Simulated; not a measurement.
# Mo2S6Ag2, PBE: a self-consistent calculation at fixed positions

Program: an electronic-structure code (development build), plane waves with its own PAW datasets. The cell is a known structure type with other elements put in, then strained and with its atoms displaced. It was generated, and needn't be a real material.

## Input

Lengths are in Å, energies in eV and positions fractional. Keys for the starting density, mixing and convergence are left out.

```yaml
crystal:
  lattice:
    - [3.463287, 0.001698, -0.009136]
    - [1.728107, -7.224451, 0.00064]
    - [0.020972, 0.00574, -7.89219]
  atoms:
    - { symbol: Mo, position: [0.282888, 0.464447, 0.742621] }
    - { symbol: Mo, position: [0.725184, 0.535291, 0.265308] }
    - { symbol: S, position: [0.8588, 0.209215, 0.74772] }
    - { symbol: S, position: [0.124239, 0.785457, 0.224977] }
    - { symbol: Ag, position: [0.997265, 0.997811, 0.49822] }
    - { symbol: Ag, position: [0.979662, 0.000871, 0.000416] }
    - { symbol: S, position: [0.689071, 0.658805, 0.563588] }
    - { symbol: S, position: [0.292901, 0.351179, 0.052394] }
    - { symbol: S, position: [0.306783, 0.338491, 0.439414] }
    - { symbol: S, position: [0.646741, 0.656921, 0.935047] }
kpoints:
  mp_grid: { grid: [5, 3, 3], shift: [0.5, 0.5, 0.5] }
magnetization:
  spin_polarized: false
scf:
  occupations: { method: cold, width: 0.0173 }
  lower_state_search: "off"
hamiltonian:
  pseudopotentials: { kind: paw }
  xc: pbe
basis:
  ecutwfc: 420
```

## Result

- Free energy: -30507.4724 eV per cell, -3050.7472 eV per atom (its zero depends on the PAW datasets)
- Energy extrapolated to zero smearing: -30507.4723 eV per cell
- Valence electrons: 102
- k-points at the start of the run: 23
- Spin: not polarised

Electrons near each atom are the smooth valence density's integral over a sphere (radii in Å: Mo 1.40, S 1.32, Ag 1.40). The spheres may overlap, only waves up to 11 Å⁻¹ are summed, and the values aren't ionic charges.

| Atom | Electrons |
|---|---|
| Mo 1 | 12.46 |
| Mo 2 | 12.40 |
| S 3 | 5.38 |
| S 4 | 5.40 |
| Ag 5 | 17.90 |
| Ag 6 | 17.99 |
| S 7 | 5.27 |
| S 8 | 5.17 |
| S 9 | 5.26 |
| S 10 | 5.16 |

Long-wave Fourier components of the smooth valence density, as its integral over the cell times exp(-iG·r), in electrons:

| h k l | d, Å | Re | Im |
|---|---|---|---|
| 0 0 1 | 7.892 | -0.99 | 0.34 |
| 0 1 0 | 7.225 | 1.88 | 0.26 |
| 0 1 -1 | 5.333 | -6.83 | 0.70 |
| 0 1 1 | 5.325 | 9.50 | 0.11 |
| 0 0 2 | 3.946 | 14.1 | 0.29 |
| 0 2 0 | 3.613 | 33.2 | 0.14 |
| 0 1 -2 | 3.465 | 37.2 | 0.85 |
| 0 1 2 | 3.461 | 38.4 | -0.93 |
| 1 0 0 | 3.369 | 23.3 | 1.73 |
| 1 1 0 | 3.367 | 25.2 | 1.94 |
| 0 2 -1 | 3.287 | -0.61 | 0.34 |
| 0 2 1 | 3.283 | -1.41 | -0.19 |
| 1 0 1 | 3.104 | 7.83 | -1.01 |
| 1 1 1 | 3.102 | -8.90 | 2.18 |

This state isn't known to be the ground state.
